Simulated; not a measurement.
# Nb2La3N6TbSi2Pd2, PBE: a self-consistent calculation at fixed positions

Program: an electronic-structure code (development build), plane waves with its own PAW datasets. The cell is a stack of two films. It was generated, and needn't be a real material.

## Input

Lengths are in Å, energies in eV and positions fractional. Keys for the starting density, mixing and convergence are left out.

```yaml
crystal:
  lattice:
    - [4.106357, 0.002996, -0.001293]
    - [-0.002996, -4.08911, 0.006185]
    - [-0.004986, -0.02385, 15.82391]
  atoms:
    - { symbol: Nb, position: [0.053811, 0.064627, 0.430889] }
    - { symbol: Nb, position: [0.014093, 0.049352, 0.194206] }
    - { symbol: La, position: [0.573047, 0.532139, 0.309129] }
    - { symbol: La, position: [0.50872, 0.506001, 0.530796] }
    - { symbol: La, position: [0.610247, 0.525142, 0.083152] }
    - { symbol: "N", position: [0.055362, 0.0405, 0.563287] }
    - { symbol: "N", position: [0.003112, 0.076349, 0.056524] }
    - { symbol: "N", position: [0.042356, 0.579982, 0.415891] }
    - { symbol: "N", position: [0.526197, 0.043382, 0.426352] }
    - { symbol: "N", position: [0.005008, 0.54653, 0.198909] }
    - { symbol: "N", position: [0.540916, 0.055921, 0.217275] }
    - { symbol: Tb, position: [0.028515, 0.748873, 0.702784] }
    - { symbol: Si, position: [0.5186, 0.303147, 0.769976] }
    - { symbol: Si, position: [0.988759, 0.809637, 0.954505] }
    - { symbol: Pd, position: [0.505789, 0.794394, 0.855746] }
    - { symbol: Pd, position: [0.03431, 0.320805, 0.851234] }
kpoints:
  mp_grid: { grid: [5, 5, 2], shift: [0.0, 0.5, 0.5] }
magnetization:
  spin_polarized: false
scf:
  occupations: { method: fermi_dirac }
  lower_state_search: "off"
hamiltonian:
  pseudopotentials: { kind: paw }
  xc: pbe
basis:
  ecutwfc: 420
```

## Result

- Free energy: -55329.3321 eV per cell, -3458.0833 eV per atom (its zero depends on the PAW datasets)
- Energy extrapolated to zero smearing: -55328.8219 eV per cell
- Valence electrons: 152
- k-points at the start of the run: 25
- Spin: not polarised

Electrons near each atom are the smooth valence density's integral over a sphere (radii in Å: Nb 1.40, La 1.40, N 1.02, Tb 1.40, Si 1.40, Pd 1.40). The spheres may overlap, only waves up to 11 Å⁻¹ are summed, and the values aren't ionic charges.

| Atom | Electrons |
|---|---|
| Nb 1 | 11.97 |
| Nb 2 | 11.87 |
| La 3 | 8.36 |
| La 4 | 8.25 |
| La 5 | 8.30 |
| N 6 | 4.69 |
| N 7 | 4.78 |
| N 8 | 4.95 |
| N 9 | 4.98 |
| N 10 | 4.99 |
| N 11 | 4.95 |
| Tb 12 | 16.89 |
| Si 13 | 3.61 |
| Si 14 | 3.49 |
| Pd 15 | 17.45 |
| Pd 16 | 17.47 |

Long-wave Fourier components of the smooth valence density, as its integral over the cell times exp(-iG·r), in electrons:

| h k l | d, Å | Re | Im |
|---|---|---|---|
| 0 0 1 | 15.824 | 1.94 | 6.53 |
| 0 0 2 | 7.912 | -14.9 | 18.2 |
| 0 0 3 | 5.275 | -33.4 | -6.23 |
| 1 0 0 | 4.106 | 22.5 | -2.31 |
| 0 1 0 | 4.089 | 4.10 | 8.73 |
| 1 0 -1 | 3.975 | -10.3 | -0.54 |
| 1 0 1 | 3.974 | 5.14 | 11.7 |
| 0 1 1 | 3.962 | -18.1 | -6.72 |
| 0 1 -1 | 3.956 | 11.4 | 5.00 |
| 0 0 4 | 3.956 | -12.8 | 7.65 |
| 1 0 -2 | 3.646 | -11.3 | 9.97 |
| 1 0 2 | 3.644 | -4.09 | -10.6 |
| 0 1 2 | 3.637 | 7.01 | -11.7 |
| 0 1 -2 | 3.628 | -1.59 | -7.29 |

This state isn't known to be the ground state.
